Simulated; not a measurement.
# TaGa3, PBE: a self-consistent calculation at fixed positions

Program: an electronic-structure code (development build), plane waves with its own PAW datasets. The cell is a known structure type with other elements put in, at an estimated volume. It was generated, and needn't be a real material.

## Input

Lengths are in Å, energies in eV and positions fractional. Keys for the starting density, mixing and convergence are left out.

```yaml
crystal:
  lattice:
    - [4.11342, 0.0, 0.0]
    - [0.0, 4.11342, 0.0]
    - [0.0, 0.0, 4.11342]
  atoms:
    - { symbol: Ta, position: [0.0, 0.0, 0.0] }
    - { symbol: Ga, position: [0.0, 0.5, 0.5] }
    - { symbol: Ga, position: [0.5, 0.0, 0.5] }
    - { symbol: Ga, position: [0.5, 0.5, 0.0] }
kpoints:
  mp_grid: { grid: [5, 5, 5], shift: [0.5, 0.5, 0.5] }
magnetization:
  spin_polarized: false
scf:
  occupations: { method: methfessel_paxton, width: 0.2197 }
  lower_state_search: "off"
hamiltonian:
  pseudopotentials: { kind: paw }
  xc: pbe
basis:
  ecutwfc: 420
```

## Result

- Free energy: -21281.0880 eV per cell, -5320.2720 eV per atom (its zero depends on the PAW datasets)
- Energy extrapolated to zero smearing: -21281.0853 eV per cell
- Valence electrons: 52
- k-points at the start of the run: 10
- Spin: not polarised

Electrons near each atom are the smooth valence density's integral over a sphere (radii in Å: Ta 1.40, Ga 1.40). The spheres may overlap, only waves up to 11 Å⁻¹ are summed, and the values aren't ionic charges.

| Atom | Electrons |
|---|---|
| Ta 1 | 11.00 |
| Ga 2 | 12.05 |
| Ga 3 | 12.05 |
| Ga 4 | 12.05 |

Long-wave Fourier components of the smooth valence density, as its integral over the cell times exp(-iG·r), in electrons:

| h k l | d, Å | Re | Im |
|---|---|---|---|
| 0 0 1 | 4.113 | -1.69 | 0.00 |
| 0 1 0 | 4.113 | -1.69 | 0.00 |
| 1 0 0 | 4.113 | -1.69 | 0.00 |
| 0 1 1 | 2.909 | -2.71 | 0.00 |
| 0 1 -1 | 2.909 | -2.71 | 0.00 |
| 1 0 1 | 2.909 | -2.71 | 0.00 |
| 1 0 -1 | 2.909 | -2.71 | 0.00 |
| 1 1 0 | 2.909 | -2.71 | 0.00 |
| 1 -1 0 | 2.909 | -2.71 | 0.00 |
| 1 1 1 | 2.375 | 28.2 | 0.00 |
| 1 1 -1 | 2.375 | 28.2 | 0.00 |
| 1 -1 1 | 2.375 | 28.2 | 0.00 |
| 1 -1 -1 | 2.375 | 28.2 | 0.00 |
| 0 0 2 | 2.057 | 24.8 | 0.00 |

This state isn't known to be the ground state.
